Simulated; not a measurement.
# Lu2Sr2Cu2S6, r2SCAN: a self-consistent calculation at fixed positions

Program: an electronic-structure code (development build), plane waves with its own PAW datasets. The cell is strained, with displaced atoms. It was generated, and needn't be a real material.

## Input

Lengths are in Å, energies in eV and positions fractional. Keys for the starting density, mixing and convergence are left out.

```yaml
crystal:
  lattice:
    - [3.845928, -0.001445, -0.016902]
    - [1.925355, -6.410197, -0.030778]
    - [0.043304, -0.034552, -9.916168]
  atoms:
    - { symbol: Lu, position: [0.001583, 0.022612, 0.996305] }
    - { symbol: Lu, position: [0.014665, 0.972272, 0.499179] }
    - { symbol: Sr, position: [0.768472, 0.482478, 0.744762] }
    - { symbol: Sr, position: [0.211419, 0.496433, 0.249686] }
    - { symbol: Cu, position: [0.453608, 0.066122, 0.755365] }
    - { symbol: Cu, position: [0.545446, 0.957303, 0.264403] }
    - { symbol: S, position: [0.350774, 0.279839, 0.936423] }
    - { symbol: S, position: [0.613453, 0.740765, 0.430024] }
    - { symbol: S, position: [0.628531, 0.726966, 0.06498] }
    - { symbol: S, position: [0.339476, 0.275399, 0.565764] }
    - { symbol: S, position: [0.050544, 0.8766, 0.759007] }
    - { symbol: S, position: [0.901898, 0.140698, 0.239235] }
kpoints:
  mp_grid: { grid: [5, 3, 2], shift: [0.0, 0.5, 0.5] }
magnetization:
  spin_polarized: false
scf:
  occupations: { method: fermi_dirac }
  lower_state_search: "off"
hamiltonian:
  pseudopotentials: { kind: paw }
  xc: r2scan
basis:
  ecutwfc: 500
```

## Result

- Free energy: -55317.0456 eV per cell, -4609.7538 eV per atom (its zero depends on the PAW datasets)
- Energy extrapolated to zero smearing: -55317.0456 eV per cell
- Valence electrons: 144
- k-points at the start of the run: 15
- Spin: not polarised

Electrons near each atom are the smooth valence density's integral over a sphere (radii in Å: Lu 1.40, Sr 1.40, Cu 1.40, S 1.32). The spheres may overlap, only waves up to 11 Å⁻¹ are summed, and the values aren't ionic charges.

| Atom | Electrons |
|---|---|
| Lu 1 | 23.01 |
| Lu 2 | 22.95 |
| Sr 3 | 8.03 |
| Sr 4 | 8.01 |
| Cu 5 | 19.02 |
| Cu 6 | 19.10 |
| S 7 | 5.55 |
| S 8 | 5.66 |
| S 9 | 5.41 |
| S 10 | 5.46 |
| S 11 | 5.61 |
| S 12 | 5.69 |

Long-wave Fourier components of the smooth valence density, as the integral over the cell of the density times exp(-iG·r), in electrons:

| h k l | d, Å | Re | Im |
|---|---|---|---|
| 0 0 1 | 9.916 | -0.49 | 0.31 |
| 0 1 0 | 6.409 | 65.9 | -3.10 |
| 0 1 1 | 5.400 | 12.2 | -7.61 |
| 0 1 -1 | 5.366 | -13.7 | -7.14 |
| 0 0 2 | 4.958 | -2.17 | 4.88 |
| 0 1 2 | 3.935 | 12.9 | 9.35 |
| 0 1 -2 | 3.908 | 15.3 | -1.63 |
| 1 1 0 | 3.684 | 1.92 | 0.63 |
| 1 0 0 | 3.683 | 6.86 | -1.95 |
| 1 1 1 | 3.465 | 3.91 | -2.56 |
| 1 0 1 | 3.460 | 6.58 | 1.82 |
| 1 0 -1 | 3.445 | -4.04 | 0.62 |
| 1 1 -1 | 3.442 | -1.33 | -5.18 |
| 0 0 3 | 3.305 | 2.22 | 0.41 |

This state isn't known to be the ground state.
